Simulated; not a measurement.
# OsAl, PBE: a self-consistent calculation at fixed positions

Program: an electronic-structure code (development build), plane waves with its own PAW datasets. The cell is a known structure type with other elements put in, then strained and with its atoms displaced. It was generated, and needn't be a real material.

## Input

Lengths are in Å, energies in eV and positions fractional. Keys for the starting density, mixing and convergence are left out.

```yaml
crystal:
  lattice:
    - [3.095929, 0.011777, -0.005498]
    - [0.011777, 3.095525, 0.010986]
    - [-0.005498, 0.010986, 3.105565]
  atoms:
    - { symbol: Os, position: [0.013758, 0.043256, 0.998204] }
    - { symbol: Al, position: [0.517894, 0.508278, 0.571165] }
kpoints:
  mp_grid: { grid: [6, 6, 6], shift: [0.5, 0.5, 0.0] }
magnetization:
  spin_polarized: false
scf:
  occupations: { method: fermi_dirac }
  lower_state_search: "off"
hamiltonian:
  pseudopotentials: { kind: paw }
  xc: pbe
basis:
  ecutwfc: 420
```

## Result

- Free energy: -11922.4771 eV per cell, -5961.2386 eV per atom (its zero depends on the PAW datasets)
- Energy extrapolated to zero smearing: -11922.4519 eV per cell
- Valence electrons: 19
- k-points at the start of the run: 108
- Spin: not polarised

Electrons near each atom are the smooth valence density's integral over a sphere (radii in Å: Os 1.40, Al 1.40). The spheres may overlap, only waves up to 11 Å⁻¹ are summed, and the values aren't ionic charges.

| Atom | Electrons |
|---|---|
| Os 1 | 14.88 |
| Al 2 | 2.57 |

Long-wave Fourier components of the smooth valence density, as its integral over the cell times exp(-iG·r), in electrons:

| h k l | d, Å | Re | Im |
|---|---|---|---|
| 0 0 1 | 3.106 | 8.85 | 0.44 |
| 1 0 0 | 3.096 | 8.78 | -0.74 |
| 0 1 0 | 3.095 | 8.46 | -2.53 |
| 0 1 1 | 2.200 | 5.74 | -1.53 |
| 1 1 0 | 2.197 | 5.56 | -2.09 |
| 1 0 -1 | 2.196 | 5.88 | -0.58 |
| 1 0 1 | 2.189 | 5.85 | -0.43 |
| 0 1 -1 | 2.185 | 5.59 | -1.65 |
| 1 -1 0 | 2.181 | 5.75 | 1.08 |
| 1 1 1 | 1.796 | 4.01 | -1.49 |
| 1 1 -1 | 1.792 | 3.98 | -1.44 |
| 1 -1 -1 | 1.791 | 4.19 | 0.77 |
| 1 -1 1 | 1.778 | 4.10 | 0.70 |
| 0 0 2 | 1.553 | 2.69 | 0.16 |

This state isn't known to be the ground state.
